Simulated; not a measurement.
# SmCuGa3, r2SCAN: a self-consistent calculation at fixed positions

Program: an electronic-structure code (development build), plane waves with its own PAW datasets. The cell is strained, with displaced atoms. It was generated, and needn't be a real material.

## Input

Lengths are in Å, energies in eV and positions fractional. Keys for the starting density, mixing and convergence are left out.

```yaml
crystal:
  lattice:
    - [-0.022055, 4.232278, -0.03197]
    - [4.144638, -0.022055, 0.074958]
    - [1.965816, 2.145832, -5.251521]
  atoms:
    - { symbol: Sm, position: [0.130317, 0.154861, 0.696918] }
    - { symbol: Cu, position: [0.508406, 0.500904, 0.969849] }
    - { symbol: Ga, position: [0.886067, 0.39039, 0.211506] }
    - { symbol: Ga, position: [0.407436, 0.91407, 0.203662] }
    - { symbol: Ga, position: [0.747182, 0.740432, 0.51635] }
kpoints:
  mp_grid: { grid: [5, 5, 4], shift: [0.5, 0.5, 0.0] }
magnetization:
  spin_polarized: false
scf:
  occupations: { method: gaussian, width: 0.1372 }
  lower_state_search: standard
hamiltonian:
  pseudopotentials: { kind: paw }
  xc: r2scan
basis:
  ecutwfc: 500
```

## Result

- Free energy: -26257.7686 eV per cell, -5251.5537 eV per atom (its zero depends on the PAW datasets)
- Energy extrapolated to zero smearing: -26257.7415 eV per cell
- Valence electrons: 74
- k-points at the start of the run: 51
- Spin: not polarised

Electrons near each atom are the smooth valence density's integral over a sphere (radii in Å: Sm 1.40, Cu 1.40, Ga 1.40). The spheres may overlap, only waves up to 11 Å⁻¹ are summed, and the values aren't ionic charges.

| Atom | Electrons |
|---|---|
| Sm 1 | 13.69 |
| Cu 2 | 18.84 |
| Ga 3 | 12.21 |
| Ga 4 | 12.17 |
| Ga 5 | 12.32 |

Long-wave Fourier components of the smooth valence density, as its integral over the cell times exp(-iG·r), in electrons:

| h k l | d, Å | Re | Im |
|---|---|---|---|
| 0 0 1 | 5.270 | 7.51 | -5.46 |
| 1 0 1 | 3.948 | -11.4 | -2.27 |
| 1 0 0 | 3.907 | -9.80 | 4.45 |
| 0 1 0 | 3.904 | -9.85 | 0.27 |
| 0 1 1 | 3.809 | -10.6 | -5.48 |
| 1 -1 0 | 2.975 | 13.8 | -0.39 |
| 1 1 1 | 2.945 | 13.8 | 3.36 |
| 0 1 -1 | 2.728 | -18.2 | -7.29 |
| 1 0 2 | 2.723 | -19.0 | 5.07 |
| 1 0 -1 | 2.683 | -20.9 | -8.88 |
| 0 0 2 | 2.635 | 0.59 | -9.88 |
| 0 1 2 | 2.633 | -19.1 | 5.80 |
| 1 -1 1 | 2.632 | -3.37 | 25.9 |
| 1 1 0 | 2.588 | -1.44 | -24.4 |

This state isn't known to be the ground state.
